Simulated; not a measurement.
# K3Sb, PBE: a self-consistent calculation at fixed positions

Program: an electronic-structure code (development build), plane waves with its own PAW datasets. The cell is strained, with displaced atoms. It was generated, and needn't be a real material.

## Input

Lengths are in Å, energies in eV and positions fractional. Keys for the starting density, mixing and convergence are left out.

```yaml
crystal:
  lattice:
    - [-0.006445, 4.122291, 4.121607]
    - [4.119701, -0.004967, 4.12013]
    - [4.115899, 4.117012, -0.001166]
  atoms:
    - { symbol: K, position: [0.486571, 0.53933, 0.463202] }
    - { symbol: K, position: [0.744184, 0.752429, 0.763566] }
    - { symbol: Sb, position: [0.995867, 0.986351, 0.986961] }
    - { symbol: K, position: [0.265481, 0.249277, 0.259705] }
kpoints:
  mp_grid: { grid: [4, 4, 4], shift: [0.0, 0.0, 0.0] }
magnetization:
  spin_polarized: false
scf:
  occupations: { method: fermi_dirac }
  lower_state_search: "off"
hamiltonian:
  pseudopotentials: { kind: paw }
  xc: pbe
basis:
  ecutwfc: 420
```

## Result

- Free energy: -11099.2113 eV per cell, -2774.8028 eV per atom (its zero depends on the PAW datasets)
- Energy extrapolated to zero smearing: -11099.2107 eV per cell
- Valence electrons: 42
- k-points at the start of the run: 36
- Spin: not polarised

Electrons near each atom are the smooth valence density's integral over a sphere (radii in Å: K 1.40, Sb 1.40). The spheres may overlap, only waves up to 11 Å⁻¹ are summed, and the values aren't ionic charges.

| Atom | Electrons |
|---|---|
| K 1 | 7.83 |
| K 2 | 7.87 |
| Sb 3 | 13.11 |
| K 4 | 7.87 |

Long-wave Fourier components of the smooth valence density, as its integral over the cell times exp(-iG·r), in electrons:

| h k l | d, Å | Re | Im |
|---|---|---|---|
| 1 0 0 | 4.764 | 4.51 | -0.23 |
| 0 1 0 | 4.762 | 5.68 | 2.70 |
| 0 0 1 | 4.756 | 5.69 | -0.57 |
| 1 1 1 | 4.754 | 5.78 | 1.82 |
| 1 0 1 | 4.122 | 4.55 | 4.45 |
| 1 1 0 | 4.122 | 4.71 | 0.67 |
| 0 1 1 | 4.121 | 4.72 | 2.75 |
| 1 -1 0 | 2.918 | 23.0 | 0.84 |
| 1 0 -1 | 2.915 | 23.2 | -0.78 |
| 2 1 1 | 2.915 | 22.8 | 1.27 |
| 0 1 -1 | 2.914 | 22.7 | -1.56 |
| 1 2 1 | 2.913 | 22.8 | 0.39 |
| 1 1 2 | 2.911 | 22.5 | 2.01 |
| 2 0 1 | 2.487 | 4.41 | -0.77 |

This state isn't known to be the ground state.
